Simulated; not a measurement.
# Fe4O2, a composed functional: a self-consistent calculation at fixed positions

Program: an electronic-structure code (development build), plane waves with its own PAW datasets. The cell is a known structure type with other elements put in, at an estimated volume. It was generated, and needn't be a real material.

## Input

Lengths are in Å, energies in eV and positions fractional. Keys for the starting density, mixing and convergence are left out.

```yaml
crystal:
  lattice:
    - [0.0, 0.0, 4.194182]
    - [4.213855, 0.0, 0.0]
    - [2.106928, 3.936538, -2.097091]
  atoms:
    - { symbol: Fe, position: [0.11501, 0.09919, 0.23002] }
    - { symbol: Fe, position: [0.88499, 0.90081, 0.76998] }
    - { symbol: Fe, position: [0.38499, 0.32921, 0.76998] }
    - { symbol: Fe, position: [0.61501, 0.67079, 0.23002] }
    - { symbol: O, position: [0.25, 0.0, 0.0] }
    - { symbol: O, position: [0.75, 0.0, 0.0] }
kpoints:
  mp_grid: { grid: [3, 3, 3], shift: [0, 0, 0] }
magnetization:
  spin_polarized: false
scf:
  occupations: { method: cold, width: 0.0189 }
hamiltonian:
  pseudopotentials: { kind: paw }
  xc:
    exchange: pbe
    correlation: pbe
    exx: { coeff: 0.348, omega: 0.235 }
basis:
  ecutwfc: 420
```

## Result

The hybrid ran on the mesh above. Its free energy and density were then corrected to a 5×5×5 mesh, by adding the change that a PBE run showed between the two meshes.

- Free energy: -19033.4598 eV per cell, -3172.2433 eV per atom (its zero depends on the PAW datasets)
- Valence electrons: 76
- k-points at the start of the run: 8
- Spin: not polarised

Electrons near each atom are the smooth valence density's integral over a sphere (radii in Å: Fe 1.40, O 0.95). The spheres may overlap, only waves up to 11 Å⁻¹ are summed, and the values aren't ionic charges.

| Atom | Electrons |
|---|---|
| Fe 1 | 17.26 |
| Fe 2 | 17.26 |
| Fe 3 | 17.26 |
| Fe 4 | 17.26 |
| O 5 | 6.38 |
| O 6 | 6.38 |

Long-wave Fourier components of the smooth valence density, as its integral over the cell times exp(-iG·r), in electrons:

| h k l | d, Å | Re | Im |
|---|---|---|---|
| 0 0 1 | 3.937 | 16.4 | 0.00 |
| 0 1 0 | 3.715 | 18.2 | 0.00 |
| 0 1 1 | 3.715 | 18.2 | 0.00 |
| 1 1 1 | 2.372 | -37.7 | 0.00 |
| 1 1 -1 | 2.372 | 37.7 | 0.00 |
| 1 -1 0 | 2.372 | 37.7 | 0.00 |
| 1 -1 -2 | 2.372 | -37.7 | 0.00 |
| 0 1 2 | 2.228 | 2.13 | 0.00 |
| 0 1 -1 | 2.228 | 2.13 | 0.00 |
| 0 2 1 | 2.107 | -25.2 | 0.00 |
| 2 0 -1 | 2.097 | 28.8 | 0.00 |
| 0 0 2 | 1.968 | -26.1 | 0.00 |
| 0 2 0 | 1.858 | 1.90 | 0.00 |
| 0 2 2 | 1.858 | 1.90 | 0.00 |

This state isn't known to be the ground state.
